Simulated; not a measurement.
# Cu2DyHo, PBE: a self-consistent calculation at fixed positions

Program: an electronic-structure code (development build), plane waves with its own PAW datasets. The cell is a known structure type with other elements put in, then strained and with its atoms displaced. It was generated, and needn't be a real material.

## Input

Lengths are in Å, energies in eV and positions fractional. Keys for the starting density, mixing and convergence are left out.

```yaml
crystal:
  lattice:
    - [0.059199, 3.250044, 3.320119]
    - [3.391775, -0.00789, 3.387208]
    - [3.340262, 3.26562, 0.043624]
  atoms:
    - { symbol: Cu, position: [0.218151, 0.269021, 0.231176] }
    - { symbol: Cu, position: [0.732197, 0.733283, 0.757926] }
    - { symbol: Dy, position: [0.976439, 0.998333, 0.975739] }
    - { symbol: Ho, position: [0.493759, 0.469484, 0.480476] }
kpoints:
  mp_grid: { grid: [5, 5, 5], shift: [0.5, 0.0, 0.0] }
magnetization:
  spin_polarized: false
scf:
  occupations: { method: fermi_dirac }
  lower_state_search: "off"
hamiltonian:
  pseudopotentials: { kind: paw }
  xc: pbe
basis:
  ecutwfc: 420
```

## Result

- Free energy: -35169.5842 eV per cell, -8792.3961 eV per atom (its zero depends on the PAW datasets)
- Energy extrapolated to zero smearing: -35168.9141 eV per cell
- Valence electrons: 79
- k-points at the start of the run: 63
- Spin: not polarised

Electrons near each atom are the smooth valence density's integral over a sphere (radii in Å: Cu 1.40, Dy 1.40, Ho 1.40). The spheres may overlap, only waves up to 11 Å⁻¹ are summed, and the values aren't ionic charges.

| Atom | Electrons |
|---|---|
| Cu 1 | 18.64 |
| Cu 2 | 18.63 |
| Dy 3 | 18.04 |
| Ho 4 | 19.14 |

Long-wave Fourier components of the smooth valence density, as its integral over the cell times exp(-iG·r), in electrons:

| h k l | d, Å | Re | Im |
|---|---|---|---|
| 0 1 0 | 3.869 | -4.28 | -2.83 |
| 1 1 1 | 3.857 | -1.20 | -1.02 |
| 0 0 1 | 3.791 | 1.68 | 0.41 |
| 1 0 0 | 3.767 | 0.29 | 1.77 |
| 0 1 1 | 3.335 | -3.25 | 5.90 |
| 1 1 0 | 3.330 | -2.54 | 0.96 |
| 1 0 1 | 3.262 | -2.50 | 0.61 |
| 1 2 1 | 2.397 | 44.9 | 13.7 |
| 0 1 -1 | 2.339 | 46.1 | -1.72 |
| 1 1 2 | 2.335 | 43.7 | 15.1 |
| 1 -1 0 | 2.329 | 45.7 | 3.79 |
| 2 1 1 | 2.322 | 43.1 | 17.1 |
| 1 0 -1 | 2.318 | 46.2 | 2.10 |
| 1 2 0 | 2.027 | 4.02 | -1.87 |

This state isn't known to be the ground state.
